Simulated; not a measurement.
# O18Ir3Re3Sr6, PBE: a self-consistent calculation at fixed positions

Program: an electronic-structure code (development build), plane waves with its own PAW datasets. The cell is a slab in vacuum. It was generated, and needn't be a real material.

## Input

Lengths are in Å, energies in eV and positions fractional. Keys for the starting density, mixing and convergence are left out.

```yaml
crystal:
  lattice:
    - [5.604577, 0.0, 0.0]
    - [2.803084, -4.834182, 0.0]
    - [0.0, 0.0, 25.967194]
  atoms:
    - { symbol: O, position: [0.993723, 0.503734, 0.108951] }
    - { symbol: O, position: [0.328715, 0.805133, 0.286716] }
    - { symbol: O, position: [0.668014, 0.158671, 0.462156] }
    - { symbol: O, position: [0.962507, 0.002, 0.119448] }
    - { symbol: O, position: [0.250087, 0.3192, 0.294983] }
    - { symbol: O, position: [0.644942, 0.665666, 0.468166] }
    - { symbol: O, position: [0.309833, 0.746897, 0.028462] }
    - { symbol: O, position: [0.633455, 0.084684, 0.203738] }
    - { symbol: O, position: [8.0e-06, 0.386305, 0.376981] }
    - { symbol: O, position: [0.337191, 0.264381, 0.018993] }
    - { symbol: O, position: [0.708694, 0.546491, 0.196267] }
    - { symbol: O, position: [0.060715, 0.885235, 0.376141] }
    - { symbol: Ir, position: [0.135156, 0.131896, 0.06485] }
    - { symbol: Ir, position: [0.482541, 0.481268, 0.249023] }
    - { symbol: Ir, position: [0.862179, 0.779612, 0.426323] }
    - { symbol: Re, position: [0.819514, 0.784107, 0.161575] }
    - { symbol: Re, position: [0.153016, 0.125066, 0.328122] }
    - { symbol: Re, position: [0.496917, 0.442097, 0.511944] }
    - { symbol: Sr, position: [0.467703, 0.466425, 0.113693] }
    - { symbol: Sr, position: [0.842087, 0.757081, 0.277826] }
    - { symbol: Sr, position: [0.158012, 0.107044, 0.465583] }
    - { symbol: Sr, position: [0.790957, 0.775386, 0.022313] }
    - { symbol: Sr, position: [0.133749, 0.128985, 0.203731] }
    - { symbol: Sr, position: [0.474291, 0.474441, 0.379752] }
    - { symbol: O, position: [0.803717, 0.293704, 0.026059] }
    - { symbol: O, position: [0.149732, 0.614024, 0.197358] }
    - { symbol: O, position: [0.472891, 0.973599, 0.37145] }
    - { symbol: O, position: [0.46214, 0.983306, 0.11996] }
    - { symbol: O, position: [0.799261, 0.291155, 0.296751] }
    - { symbol: O, position: [0.189476, 0.59476, 0.468739] }
kpoints:
  mp_grid: { grid: [4, 4, 1], shift: [0.0, 0.0, 0.0] }
magnetization:
  spin_polarized: false
scf:
  occupations: { method: fermi_dirac }
  lower_state_search: "off"
hamiltonian:
  pseudopotentials: { kind: paw }
  xc: pbe
basis:
  ecutwfc: 420
```

## Result

- Free energy: -99885.8736 eV per cell, -3329.5291 eV per atom (its zero depends on the PAW datasets)
- Energy extrapolated to zero smearing: -99885.4654 eV per cell
- Valence electrons: 264
- k-points at the start of the run: 10
- Spin: not polarised

Electrons near each atom are the smooth valence density's integral over a sphere (radii in Å: O 0.95, Ir 1.40, Re 1.40, Sr 1.40). The spheres may overlap, only waves up to 11 Å⁻¹ are summed, and the values aren't ionic charges.

| Atom | Electrons |
|---|---|
| O 1 | 5.73 |
| O 2 | 5.90 |
| O 3 | 5.73 |
| O 4 | 5.70 |
| O 5 | 5.97 |
| O 6 | 5.65 |
| O 7 | 5.49 |
| O 8 | 5.80 |
| O 9 | 5.81 |
| O 10 | 5.49 |
| O 11 | 5.79 |
| O 12 | 5.77 |
| Ir 13 | 16.21 |
| Ir 14 | 16.49 |
| Ir 15 | 16.31 |
| Re 16 | 14.73 |
| Re 17 | 15.57 |
| Re 18 | 13.84 |
| Sr 19 | 8.06 |
| Sr 20 | 8.14 |
| Sr 21 | 8.03 |
| Sr 22 | 7.96 |
| Sr 23 | 8.13 |
| Sr 24 | 8.12 |
| O 25 | 5.58 |
| O 26 | 5.82 |
| O 27 | 5.70 |
| O 28 | 5.68 |
| O 29 | 5.81 |
| O 30 | 5.79 |

Long-wave Fourier components of the smooth valence density, as its integral over the cell times exp(-iG·r), in electrons:

| h k l | d, Å | Re | Im |
|---|---|---|---|
| 0 0 1 | 25.967 | -10.2 | -157 |
| 0 0 2 | 12.984 | 13.1 | -2.16 |
| 0 0 3 | 8.656 | -9.25 | -44.0 |
| 0 0 4 | 6.492 | 19.6 | -2.38 |
| 0 0 5 | 5.193 | -5.81 | -30.5 |
| 1 1 0 | 4.849 | 2.66 | -2.09 |
| 1 0 0 | 4.848 | 4.87 | -5.03 |
| 0 1 0 | 4.834 | -6.31 | -0.60 |
| 1 1 1 | 4.767 | -15.4 | -9.44 |
| 1 1 -1 | 4.767 | -7.33 | -13.9 |
| 1 0 1 | 4.766 | 7.30 | -10.3 |
| 1 0 -1 | 4.766 | 13.9 | 5.03 |
| 0 1 1 | 4.753 | 14.1 | -4.26 |
| 0 1 -1 | 4.753 | 10.2 | -6.04 |

This state isn't known to be the ground state.
